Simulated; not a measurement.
# Ga8P7, r2SCAN: a self-consistent calculation at fixed positions

Program: an electronic-structure code (development build), plane waves with its own PAW datasets. The cell is a crystal's, with a point defect. It was generated, and needn't be a real material.

## Input

Lengths are in Å, energies in eV and positions fractional. Keys for the starting density, mixing and convergence are left out.

```yaml
crystal:
  lattice:
    - [0.0, 5.43421624, 5.43421624]
    - [5.43421624, 0.0, 5.43421624]
    - [5.43421624, 5.43421624, 0.0]
  atoms:
    - { symbol: Ga, position: [0.0, 0.0, 0.0] }
    - { symbol: Ga, position: [0.0, 0.0, 0.5] }
    - { symbol: Ga, position: [0.0, 0.5, 0.0] }
    - { symbol: Ga, position: [0.0, 0.5, 0.5] }
    - { symbol: Ga, position: [0.5, 0.0, 0.0] }
    - { symbol: Ga, position: [0.5, 0.0, 0.5] }
    - { symbol: Ga, position: [0.5, 0.5, 0.0] }
    - { symbol: Ga, position: [0.5, 0.5, 0.5] }
    - { symbol: P, position: [0.125, 0.125, 0.125] }
    - { symbol: P, position: [0.125, 0.125, 0.625] }
    - { symbol: P, position: [0.125, 0.625, 0.125] }
    - { symbol: P, position: [0.125, 0.625, 0.625] }
    - { symbol: P, position: [0.625, 0.125, 0.125] }
    - { symbol: P, position: [0.625, 0.125, 0.625] }
    - { symbol: P, position: [0.625, 0.625, 0.125] }
kpoints:
  mp_grid: { grid: [3, 3, 3], shift: [0.0, 0.0, 0.0] }
magnetization:
  spin_polarized: true
  initial_magnetization: 1.0
scf:
  occupations: { method: fermi_dirac, width: 0.0187 }
hamiltonian:
  pseudopotentials: { kind: paw }
  xc: r2scan
basis:
  ecutwfc: 500
total_charge: 2
```

## Result

- Free energy: -35654.1041 eV per cell, -2376.9403 eV per atom (its zero depends on the PAW datasets)
- Energy extrapolated to zero smearing: -35654.0991 eV per cell
- Valence electrons: 137
- k-points at the start of the run: 4
- Spin: collinear
- Total spin moment of the cell: about -0.8 μB

Electrons near each atom are the smooth valence density's integral over a sphere (radii in Å: Ga 1.40, P 1.39). The spheres may overlap, only waves up to 11 Å⁻¹ are summed, and the values aren't ionic charges. The spin moments are the program's own, from other spheres that don't overlap.

| Atom | Electrons | Spin moment, μB |
|---|---|---|
| Ga 1 | 12.24 | -0.01 |
| Ga 2 | 12.24 | -0.01 |
| Ga 3 | 12.24 | -0.01 |
| Ga 4 | 11.98 | -0.03 |
| Ga 5 | 12.24 | -0.01 |
| Ga 6 | 11.98 | -0.03 |
| Ga 7 | 11.98 | -0.03 |
| Ga 8 | 11.98 | -0.03 |
| P 9 | 4.59 | -0.06 |
| P 10 | 4.59 | -0.03 |
| P 11 | 4.59 | -0.03 |
| P 12 | 4.59 | -0.03 |
| P 13 | 4.59 | -0.03 |
| P 14 | 4.59 | -0.03 |
| P 15 | 4.59 | -0.03 |

Long-wave Fourier components of the smooth valence density, as its integral over the cell times exp(-iG·r), in electrons:

| h k l | d, Å | Re | Im |
|---|---|---|---|
| 0 0 1 | 6.275 | 2.96 | -2.89 |
| 0 1 0 | 6.275 | 2.96 | -2.89 |
| 1 0 0 | 6.275 | 2.96 | -2.89 |
| 1 1 1 | 6.275 | -2.96 | -2.89 |
| 0 1 1 | 5.434 | 0.00 | 3.77 |
| 1 0 1 | 5.434 | 0.00 | 3.77 |
| 1 1 0 | 5.434 | 0.00 | 3.77 |
| 0 1 -1 | 3.843 | -2.79 | 0.00 |
| 1 0 -1 | 3.843 | -2.79 | 0.00 |
| 1 1 2 | 3.843 | 2.79 | 0.00 |
| 1 2 1 | 3.843 | 2.79 | 0.00 |
| 1 -1 0 | 3.843 | -2.79 | 0.00 |
| 2 1 1 | 3.843 | 2.79 | 0.00 |
| 0 1 2 | 3.277 | -1.47 | -1.53 |

This state isn't known to be the ground state.
